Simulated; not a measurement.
# SeK2Cl6, r2SCAN50: a self-consistent calculation at fixed positions

Program: an electronic-structure code (development build), plane waves with its own PAW datasets. The cell is a known structure type with other elements put in, then strained and with its atoms displaced. It was generated, and needn't be a real material.

## Input

Lengths are in Å, energies in eV and positions fractional. Keys for the starting density, mixing and convergence are left out.

```yaml
crystal:
  lattice:
    - [-0.005923, 5.024382, 4.964708]
    - [5.020949, -0.010435, 4.96922]
    - [5.016529, 5.024474, -0.006015]
  atoms:
    - { symbol: Se, position: [0.994432, 0.99242, 0.012122] }
    - { symbol: K, position: [0.228296, 0.250394, 0.258866] }
    - { symbol: K, position: [0.786417, 0.721337, 0.744164] }
    - { symbol: Cl, position: [0.765278, 0.239989, 0.250067] }
    - { symbol: Cl, position: [0.236005, 0.744698, 0.240303] }
    - { symbol: Cl, position: [0.231031, 0.7197, 0.79481] }
    - { symbol: Cl, position: [0.745555, 0.241939, 0.780041] }
    - { symbol: Cl, position: [0.215472, 0.25781, 0.754473] }
    - { symbol: Cl, position: [0.758006, 0.761175, 0.251058] }
kpoints:
  mp_grid: { grid: [2, 2, 2], shift: [0, 0, 0] }
magnetization:
  spin_polarized: false
scf:
  occupations: { method: methfessel_paxton, width: 0.0388 }
hamiltonian:
  pseudopotentials: { kind: paw }
  xc: r2scan50
basis:
  ecutwfc: 500
```

## Result

The hybrid ran on the mesh above. Its free energy and density were then corrected to a 3×3×3 mesh, by adding the change that an r2SCAN run showed between the two meshes.

- Free energy: -15070.7072 eV per cell, -1674.5230 eV per atom (its zero depends on the PAW datasets)
- Valence electrons: 76
- k-points at the start of the run: 8
- Spin: not polarised

Electrons near each atom are the smooth valence density's integral over a sphere (radii in Å: Se 1.40, K 1.40, Cl 1.28). The spheres may overlap, only waves up to 11 Å⁻¹ are summed, and the values aren't ionic charges.

| Atom | Electrons |
|---|---|
| Se 1 | 14.76 |
| K 2 | 7.78 |
| K 3 | 7.78 |
| Cl 4 | 6.19 |
| Cl 5 | 6.22 |
| Cl 6 | 6.19 |
| Cl 7 | 6.21 |
| Cl 8 | 6.22 |
| Cl 9 | 6.23 |

Long-wave Fourier components of the smooth valence density, as its integral over the cell times exp(-iG·r), in electrons:

| h k l | d, Å | Re | Im |
|---|---|---|---|
| 0 1 0 | 5.789 | 12.0 | 0.38 |
| 0 0 1 | 5.782 | 16.4 | -1.29 |
| 1 0 0 | 5.782 | 19.7 | 0.50 |
| 1 1 1 | 5.773 | 16.1 | 0.13 |
| 1 0 1 | 5.030 | 10.5 | -0.42 |
| 0 1 1 | 5.022 | 10.5 | -2.41 |
| 1 1 0 | 4.970 | 10.2 | 2.85 |
| 1 -1 0 | 3.557 | 13.7 | 0.43 |
| 1 1 2 | 3.550 | 14.7 | 0.85 |
| 0 1 -1 | 3.539 | 13.8 | 4.22 |
| 1 0 -1 | 3.533 | 14.4 | -0.23 |
| 1 2 1 | 3.532 | 14.3 | 2.06 |
| 2 1 1 | 3.531 | 14.5 | -1.13 |
| 1 -1 1 | 3.033 | 10.3 | -1.14 |

This state isn't known to be the ground state.
